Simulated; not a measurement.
# PV2, a composed functional: a self-consistent calculation at fixed positions

Program: an electronic-structure code (development build), plane waves with its own PAW datasets. The cell is a known structure type with other elements put in, at an estimated volume. It was generated, and needn't be a real material.

## Input

Lengths are in Å, energies in eV and positions fractional. Keys for the starting density, mixing and convergence are left out.

```yaml
crystal:
  lattice:
    - [3.194206, 0.0, 0.0]
    - [-1.597103, 2.766265, 0.0]
    - [-1.597103, 0.922088, 4.828644]
  atoms:
    - { symbol: P, position: [0.0, 0.0, 0.0] }
    - { symbol: V, position: [0.25, 0.75, 0.75] }
    - { symbol: V, position: [0.75, 0.25, 0.25] }
kpoints:
  mp_grid: { grid: [4, 4, 2], shift: [0, 0, 0] }
magnetization:
  spin_polarized: false
scf:
  occupations: { method: methfessel_paxton, width: 0.0122 }
hamiltonian:
  pseudopotentials: { kind: paw }
  xc:
    exchange: pbe
    correlation: pbe
    exx: { coeff: 0.157, omega: 0.105 }
basis:
  ecutwfc: 420
```

## Result

The hybrid ran on the mesh above. Its free energy and density were then corrected to a 7×7×4 mesh, by adding the change that a PBE run showed between the two meshes.

- Free energy: -6579.0732 eV per cell, -2193.0244 eV per atom (its zero depends on the PAW datasets)
- Valence electrons: 31
- k-points at the start of the run: 14
- Spin: not polarised

Electrons near each atom are the smooth valence density's integral over a sphere (radii in Å: P 1.39, V 1.40). The spheres may overlap, only waves up to 11 Å⁻¹ are summed, and the values aren't ionic charges.

| Atom | Electrons |
|---|---|
| P 1 | 5.86 |
| V 2 | 12.59 |
| V 3 | 12.59 |

Long-wave Fourier components of the smooth valence density, as its integral over the cell times exp(-iG·r), in electrons:

| h k l | d, Å | Re | Im |
|---|---|---|---|
| 0 0 1 | 4.829 | 3.42 | 0.00 |
| 1 -1 -1 | 2.717 | 1.39 | 0.00 |
| 0 1 0 | 2.717 | 1.39 | 0.00 |
| 1 0 0 | 2.717 | 1.39 | 0.00 |
| 0 1 1 | 2.584 | -13.5 | 0.00 |
| 1 0 -1 | 2.584 | -13.5 | 0.00 |
| 1 -1 0 | 2.584 | -13.5 | 0.00 |
| 0 0 2 | 2.414 | -12.8 | 0.00 |
| 0 1 -1 | 2.198 | 13.3 | 0.00 |
| 1 0 1 | 2.198 | 13.3 | 0.00 |
| 1 -1 -2 | 2.198 | 13.2 | 0.00 |
| 0 1 2 | 2.001 | 0.20 | 0.00 |
| 1 0 -2 | 2.001 | 0.20 | 0.00 |
| 1 -1 1 | 2.001 | 0.19 | 0.00 |

This state isn't known to be the ground state.
